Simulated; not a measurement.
# In4O6, r2SCAN: a self-consistent calculation at fixed positions

Program: an electronic-structure code (development build), plane waves with its own PAW datasets. The cell is strained, with displaced atoms. It was generated, and needn't be a real material.

## Input

Lengths are in Å, energies in eV and positions fractional. Keys for the starting density, mixing and convergence are left out.

```yaml
crystal:
  lattice:
    - [2.597077, 4.772622, 0.051109]
    - [-2.781399, 4.879041, 0.065072]
    - [0.049132, -3.158094, 4.774015]
  atoms:
    - { symbol: In, position: [0.352852, 0.338591, 0.106365] }
    - { symbol: In, position: [0.163358, 0.112808, 0.402791] }
    - { symbol: In, position: [0.663876, 0.606365, 0.900776] }
    - { symbol: In, position: [0.874408, 0.841226, 0.582496] }
    - { symbol: O, position: [0.54384, 0.958811, 0.771069] }
    - { symbol: O, position: [0.216625, 0.557448, 0.760842] }
    - { symbol: O, position: [0.910407, 0.24884, 0.68982] }
    - { symbol: O, position: [0.442606, 0.044054, 0.235222] }
    - { symbol: O, position: [0.759791, 0.3963, 0.246658] }
    - { symbol: O, position: [0.055871, 0.771019, 0.204557] }
kpoints:
  mp_grid: { grid: [4, 4, 4], shift: [0.0, 0.0, 0.5] }
magnetization:
  spin_polarized: false
scf:
  occupations: { method: fermi_dirac, width: 0.102 }
  lower_state_search: "off"
hamiltonian:
  pseudopotentials: { kind: paw }
  xc: r2scan
basis:
  ecutwfc: 500
```

## Result

- Free energy: -25858.1855 eV per cell, -2585.8186 eV per atom (its zero depends on the PAW datasets)
- Energy extrapolated to zero smearing: -25858.1855 eV per cell
- Valence electrons: 88
- k-points at the start of the run: 32
- Spin: not polarised

Electrons near each atom are the smooth valence density's integral over a sphere (radii in Å: In 1.40, O 0.95). The spheres may overlap, only waves up to 11 Å⁻¹ are summed, and the values aren't ionic charges.

| Atom | Electrons |
|---|---|
| In 1 | 11.88 |
| In 2 | 12.05 |
| In 3 | 11.64 |
| In 4 | 11.63 |
| O 5 | 5.73 |
| O 6 | 5.73 |
| O 7 | 5.77 |
| O 8 | 5.86 |
| O 9 | 5.72 |
| O 10 | 5.76 |

Long-wave Fourier components of the smooth valence density, as its integral over the cell times exp(-iG·r), in electrons:

| h k l | d, Å | Re | Im |
|---|---|---|---|
| 0 0 1 | 4.812 | 0.33 | -1.33 |
| 0 1 0 | 4.555 | 1.71 | -1.92 |
| 1 1 -1 | 4.541 | -1.55 | 2.80 |
| 1 0 0 | 4.410 | 1.87 | -0.14 |
| 1 1 0 | 4.055 | -9.43 | 0.06 |
| 0 1 -1 | 3.953 | -5.43 | 4.27 |
| 1 0 -1 | 3.877 | -4.84 | -1.49 |
| 0 1 1 | 2.901 | -25.4 | -2.95 |
| 1 1 -2 | 2.856 | -24.9 | 0.69 |
| 1 0 1 | 2.855 | -25.9 | 0.58 |
| 1 2 -1 | 2.807 | 14.8 | 5.30 |
| 2 1 -1 | 2.713 | 18.1 | -0.49 |
| 1 -1 0 | 2.688 | 11.1 | -7.13 |
| 1 1 1 | 2.504 | -1.87 | 1.19 |

This state isn't known to be the ground state.
